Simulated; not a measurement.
# SrAl2Si2, a composed functional: a self-consistent calculation at fixed positions

Program: an electronic-structure code (development build), plane waves with its own PAW datasets. The cell is a known structure type with other elements put in, then strained and with its atoms displaced. It was generated, and needn't be a real material.

## Input

Lengths are in Å, energies in eV and positions fractional. Keys for the starting density, mixing and convergence are left out.

```yaml
crystal:
  lattice:
    - [4.332883, -0.041442, 0.00998]
    - [-2.202331, 3.57645, 0.027894]
    - [0.017151, 0.065256, 7.251133]
  atoms:
    - { symbol: Sr, position: [0.960116, 0.011914, 0.042415] }
    - { symbol: Al, position: [0.285052, 0.643521, 0.628312] }
    - { symbol: Al, position: [0.687041, 0.348399, 0.377523] }
    - { symbol: Si, position: [0.381645, 0.646017, 0.254306] }
    - { symbol: Si, position: [0.677104, 0.298695, 0.774139] }
kpoints:
  mp_grid: { grid: [5, 5, 3], shift: [0.5, 0.0, 0.0] }
magnetization:
  spin_polarized: false
scf:
  occupations: { method: fermi_dirac, width: 0.0159 }
  lower_state_search: "off"
hamiltonian:
  pseudopotentials: { kind: paw }
  xc:
    exchange: { pbe: { weight: 1.0, kappa: 0.455, mu: 0.1834 } }
    correlation: pbesol
basis:
  ecutwfc: 420
```

## Result

- Free energy: -5843.8087 eV per cell, -1168.7617 eV per atom (its zero depends on the PAW datasets)
- Energy extrapolated to zero smearing: -5843.8083 eV per cell
- Valence electrons: 24
- k-points at the start of the run: 38
- Spin: not polarised

Electrons near each atom are the smooth valence density's integral over a sphere (radii in Å: Sr 1.40, Al 1.40, Si 1.40). The spheres may overlap, only waves up to 11 Å⁻¹ are summed, and the values aren't ionic charges.

| Atom | Electrons |
|---|---|
| Sr 1 | 8.24 |
| Al 2 | 1.99 |
| Al 3 | 2.03 |
| Si 4 | 3.48 |
| Si 5 | 3.26 |

Long-wave Fourier components of the smooth valence density, as its integral over the cell times exp(-iG·r), in electrons:

| h k l | d, Å | Re | Im |
|---|---|---|---|
| 0 0 1 | 7.250 | 5.41 | -2.18 |
| 1 -1 0 | 3.732 | 2.87 | 2.43 |
| 1 0 0 | 3.667 | 2.87 | 1.78 |
| 0 0 2 | 3.625 | 1.40 | -2.31 |
| 0 1 0 | 3.555 | 2.98 | -0.70 |
| 1 -1 -1 | 3.326 | 3.11 | 3.76 |
| 1 -1 1 | 3.311 | 7.23 | -0.79 |
| 1 0 1 | 3.291 | 4.07 | 0.67 |
| 1 0 -1 | 3.255 | 5.85 | 2.14 |
| 0 1 1 | 3.215 | 6.80 | -1.44 |
| 0 1 -1 | 3.169 | 3.74 | 0.37 |
| 1 -1 -2 | 2.607 | 2.65 | 2.72 |
| 1 0 2 | 2.596 | 3.92 | -1.34 |
| 1 -1 2 | 2.594 | 4.64 | -1.19 |

This state isn't known to be the ground state.
